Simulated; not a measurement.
# TlClO4, ωPBEh: a self-consistent calculation at fixed positions

Program: an electronic-structure code (development build), plane waves with its own PAW datasets. The cell is strained, with displaced atoms. It was generated, and needn't be a real material.

## Input

Lengths are in Å, energies in eV and positions fractional. Keys for the starting density, mixing and convergence are left out.

```yaml
crystal:
  lattice:
    - [-0.105847, 3.741247, 3.867906]
    - [3.768922, -0.096274, 3.858333]
    - [3.671528, 3.63428, 0.00112]
  atoms:
    - { symbol: Tl, position: [0.518307, 0.501074, 0.4883] }
    - { symbol: Cl, position: [0.004951, 0.021457, 0.972352] }
    - { symbol: O, position: [0.123206, 0.143466, 0.09143] }
    - { symbol: O, position: [0.619026, 0.131969, 0.142297] }
    - { symbol: O, position: [0.136607, 0.126581, 0.612817] }
    - { symbol: O, position: [0.072064, 0.673296, 0.129087] }
kpoints:
  mp_grid: { grid: [2, 2, 3], shift: [0, 0, 0] }
magnetization:
  spin_polarized: false
scf:
  occupations: { method: fermi_dirac, width: 0.0537 }
hamiltonian:
  pseudopotentials: { kind: paw }
  xc: wpbeh
basis:
  ecutwfc: 420
```

## Result

The hybrid ran on the mesh above. Its free energy and density were then corrected to a 4×4×4 mesh, by adding the change that a PBE run showed between the two meshes.

- Free energy: -14775.2208 eV per cell, -2462.5368 eV per atom (its zero depends on the PAW datasets)
- Valence electrons: 44
- k-points at the start of the run: 8
- Spin: not polarised

Electrons near each atom are the smooth valence density's integral over a sphere (radii in Å: Tl 1.40, Cl 1.28, O 0.95). The spheres may overlap, only waves up to 11 Å⁻¹ are summed, and the values aren't ionic charges.

| Atom | Electrons |
|---|---|
| Tl 1 | 11.07 |
| Cl 2 | 8.50 |
| O 3 | 5.75 |
| O 4 | 5.52 |
| O 5 | 5.73 |
| O 6 | 5.72 |

Long-wave Fourier components of the smooth valence density, as its integral over the cell times exp(-iG·r), in electrons:

| h k l | d, Å | Re | Im |
|---|---|---|---|
| 1 0 0 | 4.462 | 3.28 | -5.43 |
| 0 1 0 | 4.448 | 3.20 | -7.66 |
| 1 1 1 | 4.295 | 3.44 | 7.03 |
| 0 0 1 | 4.293 | 2.53 | -7.24 |
| 1 1 0 | 3.862 | 11.5 | -1.59 |
| 0 1 1 | 3.769 | 13.4 | 0.43 |
| 1 0 1 | 3.732 | 15.2 | 0.53 |
| 1 -1 0 | 2.727 | 9.46 | -2.91 |
| 1 0 -1 | 2.700 | 8.07 | -1.06 |
| 1 2 1 | 2.695 | 8.56 | -0.12 |
| 2 1 1 | 2.688 | 8.23 | -0.19 |
| 0 1 -1 | 2.680 | 8.22 | -0.84 |
| 1 1 2 | 2.583 | 8.08 | -1.88 |
| 2 1 0 | 2.332 | -9.71 | -3.09 |

This state isn't known to be the ground state.
